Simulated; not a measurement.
# Cr2F10Ca2, a composed functional: a self-consistent calculation at fixed positions

Program: an electronic-structure code (development build), plane waves with its own PAW datasets. The cell is a slab in vacuum. It was generated, and needn't be a real material.

## Input

Lengths are in Å, energies in eV and positions fractional. Keys for the starting density, mixing and convergence are left out.

```yaml
crystal:
  lattice:
    - [5.592092, 0.0, 0.0]
    - [-1.123264, 10.081313, 0.0]
    - [0.0, 0.0, 20.19873041]
  atoms:
    - { symbol: Cr, position: [0.926952, 0.898422, 0.43958389] }
    - { symbol: Cr, position: [0.253199, 0.219283, 0.54708043] }
    - { symbol: F, position: [0.629623, 0.910132, 0.51264912] }
    - { symbol: F, position: [0.435985, 0.242956, 0.47986951] }
    - { symbol: F, position: [0.787502, 0.528506, 0.57840246] }
    - { symbol: F, position: [0.36404, 0.583088, 0.42081853] }
    - { symbol: Ca, position: [0.094841, 0.539737, 0.49545164] }
    - { symbol: Ca, position: [0.324072, 0.88674, 0.57695537] }
    - { symbol: F, position: [0.371908, 0.65401, 0.57738308] }
    - { symbol: F, position: [0.99921, 0.299503, 0.49273311] }
    - { symbol: F, position: [0.060003, 0.775397, 0.50830291] }
    - { symbol: F, position: [0.769219, 0.503192, 0.4260023] }
    - { symbol: F, position: [0.33757, 0.408934, 0.57918147] }
    - { symbol: F, position: [0.096006, 0.040636, 0.50813712] }
kpoints:
  mp_grid: { grid: [3, 2, 1], shift: [0.0, 0.0, 0.0] }
magnetization:
  spin_polarized: false
scf:
  occupations: { method: fermi_dirac }
  lower_state_search: "off"
hamiltonian:
  pseudopotentials: { kind: paw }
  xc: { exchange: r2scan, correlation: pbe }
efield:
  axis: 3
  dipole_correction: true
  amplitude: -0.075
basis:
  ecutwfc: 500
```

## Result

- Free energy: -18501.1579 eV per cell, -1321.5113 eV per atom (its zero depends on the PAW datasets)
- Energy extrapolated to zero smearing: -18500.9301 eV per cell
- Valence electrons: 118
- k-points at the start of the run: 4
- Spin: not polarised

Electrons near each atom are the smooth valence density's integral over a sphere (radii in Å: Cr 1.40, F 0.96, Ca 1.40). The spheres may overlap, only waves up to 11 Å⁻¹ are summed, and the values aren't ionic charges.

| Atom | Electrons |
|---|---|
| Cr 1 | 12.60 |
| Cr 2 | 13.69 |
| F 3 | 6.72 |
| F 4 | 6.71 |
| F 5 | 6.57 |
| F 6 | 6.63 |
| Ca 7 | 8.45 |
| Ca 8 | 8.41 |
| F 9 | 6.67 |
| F 10 | 6.66 |
| F 11 | 6.73 |
| F 12 | 6.57 |
| F 13 | 6.62 |
| F 14 | 6.74 |

Long-wave Fourier components of the smooth valence density, as its integral over the cell times exp(-iG·r), in electrons:

| h k l | d, Å | Re | Im |
|---|---|---|---|
| 0 0 1 | 20.199 | -110 | 6.64 |
| 0 0 2 | 10.099 | 88.8 | -11.4 |
| 0 1 0 | 10.081 | -7.67 | 5.24 |
| 0 1 1 | 9.020 | 7.87 | -4.54 |
| 0 1 -1 | 9.020 | 3.29 | -3.05 |
| 0 1 2 | 7.135 | -4.28 | 1.14 |
| 0 1 -2 | 7.135 | 4.28 | -1.25 |
| 0 0 3 | 6.733 | -59.4 | 13.2 |
| 0 1 3 | 5.599 | -1.47 | 3.92 |
| 0 1 -3 | 5.599 | -12.9 | 6.17 |
| 1 0 0 | 5.558 | 10.6 | -24.2 |
| 1 0 1 | 5.359 | -1.15 | 16.4 |
| 1 0 -1 | 5.359 | -21.8 | 29.0 |
| 1 -1 0 | 5.112 | 17.0 | -4.09 |

This state isn't known to be the ground state.
